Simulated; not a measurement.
# Li2PbSiS4, a composed functional: a self-consistent calculation at fixed positions

Program: an electronic-structure code (development build), plane waves with its own PAW datasets. The cell matches entry 2022291 of the Crystallography Open Database, at 1.038 times its volume per atom.

## Input

Lengths are in Å, energies in eV and positions fractional. Keys for the starting density, mixing and convergence are left out.

```yaml
crystal:
  lattice:
    - [-3.27137, 3.27137, 3.915083]
    - [3.27137, -3.27137, 3.915083]
    - [3.27137, 3.27137, -3.915083]
  atoms:
    - { symbol: Li, position: [0.75, 0.25, 0.5] }
    - { symbol: Li, position: [0.25, 0.75, 0.5] }
    - { symbol: Pb, position: [0.5, 0.5, 0.0] }
    - { symbol: Si, position: [0.0, 0.0, 0.0] }
    - { symbol: S, position: [0.34781, 0.34781, 0.38182] }
    - { symbol: S, position: [0.65219, 0.03401, 0.0] }
    - { symbol: S, position: [0.96599, 0.96599, 0.61818] }
    - { symbol: S, position: [0.03401, 0.65219, 0.0] }
kpoints:
  mp_grid: { grid: [4, 4, 4], shift: [0.5, 0.5, 0.5] }
magnetization:
  spin_polarized: false
scf:
  occupations: { method: fermi_dirac, width: 0.0145 }
  lower_state_search: "off"
hamiltonian:
  pseudopotentials: { kind: paw }
  xc: { exchange: { b88: 0.7, slater: 0.3 }, correlation: pbe }
basis:
  ecutwfc: 420
```

## Result

- Free energy: -16414.5549 eV per cell, -2051.8194 eV per atom (its zero depends on the PAW datasets)
- Energy extrapolated to zero smearing: -16414.5549 eV per cell
- Valence electrons: 48
- k-points at the start of the run: 11
- Spin: not polarised

Electrons near each atom are the smooth valence density's integral over a sphere (radii in Å: Li 1.40, Pb 1.40, Si 1.40, S 1.32). The spheres may overlap, only waves up to 11 Å⁻¹ are summed, and the values aren't ionic charges.

| Atom | Electrons |
|---|---|
| Li 1 | 2.76 |
| Li 2 | 2.76 |
| Pb 3 | 11.75 |
| Si 4 | 3.97 |
| S 5 | 5.38 |
| S 6 | 5.38 |
| S 7 | 5.38 |
| S 8 | 5.38 |

Long-wave Fourier components of the smooth valence density, as its integral over the cell times exp(-iG·r), in electrons:

| h k l | d, Å | Re | Im |
|---|---|---|---|
| 0 1 0 | 5.021 | -4.65 | 0.00 |
| 0 1 -1 | 5.021 | -4.65 | 0.00 |
| 1 0 0 | 5.021 | -4.65 | 0.00 |
| 1 0 -1 | 5.021 | -4.65 | 0.00 |
| 0 0 1 | 4.626 | 10.2 | 0.00 |
| 1 -1 0 | 4.626 | 10.2 | 0.00 |
| 1 1 -1 | 3.915 | 0.89 | 0.00 |
| 1 -1 -1 | 3.271 | 4.17 | 0.00 |
| 1 -1 1 | 3.271 | 4.17 | 0.00 |
| 2 0 -1 | 2.989 | 11.5 | -8.43 |
| 0 2 -1 | 2.989 | 11.5 | -8.43 |
| 1 1 0 | 2.989 | 11.5 | 8.43 |
| 1 1 -2 | 2.989 | 11.5 | 8.43 |
| 0 1 1 | 2.741 | -7.37 | 4.77 |

This state isn't known to be the ground state.
